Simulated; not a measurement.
# Pb4Yb4, PBE +U: a self-consistent calculation at fixed positions

Program: an electronic-structure code (development build), plane waves with its own PAW datasets. The cell is strained, with displaced atoms. It was generated, and needn't be a real material.

## Input

Lengths are in Å, energies in eV and positions fractional. Keys for the starting density, mixing and convergence are left out.

```yaml
crystal:
  lattice:
    - [5.143326, -0.001399, 0.010175]
    - [0.007491, 5.122561, 4.487316]
    - [0.01029, -5.146207, 4.51438]
  atoms:
    - { symbol: Pb, position: [0.014889, 0.006723, 0.996332] }
    - { symbol: Pb, position: [0.997817, 0.488665, 0.506001] }
    - { symbol: Pb, position: [0.504857, 0.758964, 0.252337] }
    - { symbol: Pb, position: [0.47144, 0.233963, 0.735457] }
    - { symbol: Yb, position: [0.99332, 0.491657, 0.009879] }
    - { symbol: Yb, position: [0.01825, 0.999033, 0.496073] }
    - { symbol: Yb, position: [0.494873, 0.270489, 0.23568] }
    - { symbol: Yb, position: [0.512411, 0.754166, 0.747962] }
kpoints:
  mp_grid: { grid: [4, 3, 3], shift: [0.5, 0.5, 0.5] }
magnetization:
  spin_polarized: true
scf:
  occupations: { method: fermi_dirac }
hamiltonian:
  pseudopotentials: { kind: paw }
  xc: pbe
  hubbard:
    projectors: all-electron-ortho-atomic
    sites: [{ species: Yb, l: f, u_eff: 2.45 }]
basis:
  ecutwfc: 420
```

## Result

- Free energy: -102808.5135 eV per cell, -12851.0642 eV per atom (its zero depends on the PAW datasets)
- Energy extrapolated to zero smearing: -102808.4124 eV per cell
- Valence electrons: 152
- k-points at the start of the run: 18
- Spin: collinear, with every site's spin moment under 0.01 μB

Electrons near each atom are the smooth valence density's integral over a sphere (radii in Å: Pb 1.40, Yb 1.40). The spheres may overlap, only waves up to 11 Å⁻¹ are summed, and the values aren't ionic charges.

| Atom | Electrons |
|---|---|
| Pb 1 | 12.09 |
| Pb 2 | 12.09 |
| Pb 3 | 12.09 |
| Pb 4 | 12.10 |
| Yb 5 | 22.05 |
| Yb 6 | 22.06 |
| Yb 7 | 22.06 |
| Yb 8 | 22.04 |

Long-wave Fourier components of the smooth valence density, as its integral over the cell times exp(-iG·r), in electrons:

| h k l | d, Å | Re | Im |
|---|---|---|---|
| 0 0 1 | 6.787 | 0.36 | -1.13 |
| 0 1 0 | 6.751 | -0.28 | -2.18 |
| 1 0 0 | 5.143 | 0.05 | -3.09 |
| 0 1 -1 | 5.134 | -0.45 | -6.41 |
| 0 1 1 | 4.501 | -37.9 | 2.01 |
| 1 0 1 | 4.106 | -0.48 | 1.15 |
| 1 1 0 | 4.096 | -3.79 | -6.38 |
| 1 0 -1 | 4.093 | -0.35 | 2.93 |
| 1 -1 0 | 4.086 | 4.45 | -1.81 |
| 1 -1 1 | 3.635 | -36.2 | -0.23 |
| 1 1 -1 | 3.633 | -36.3 | 5.80 |
| 1 1 1 | 3.394 | 0.56 | -3.54 |
| 0 0 2 | 3.393 | 0.24 | -6.45 |
| 1 -1 -1 | 3.380 | 0.11 | 0.76 |

This state isn't known to be the ground state.
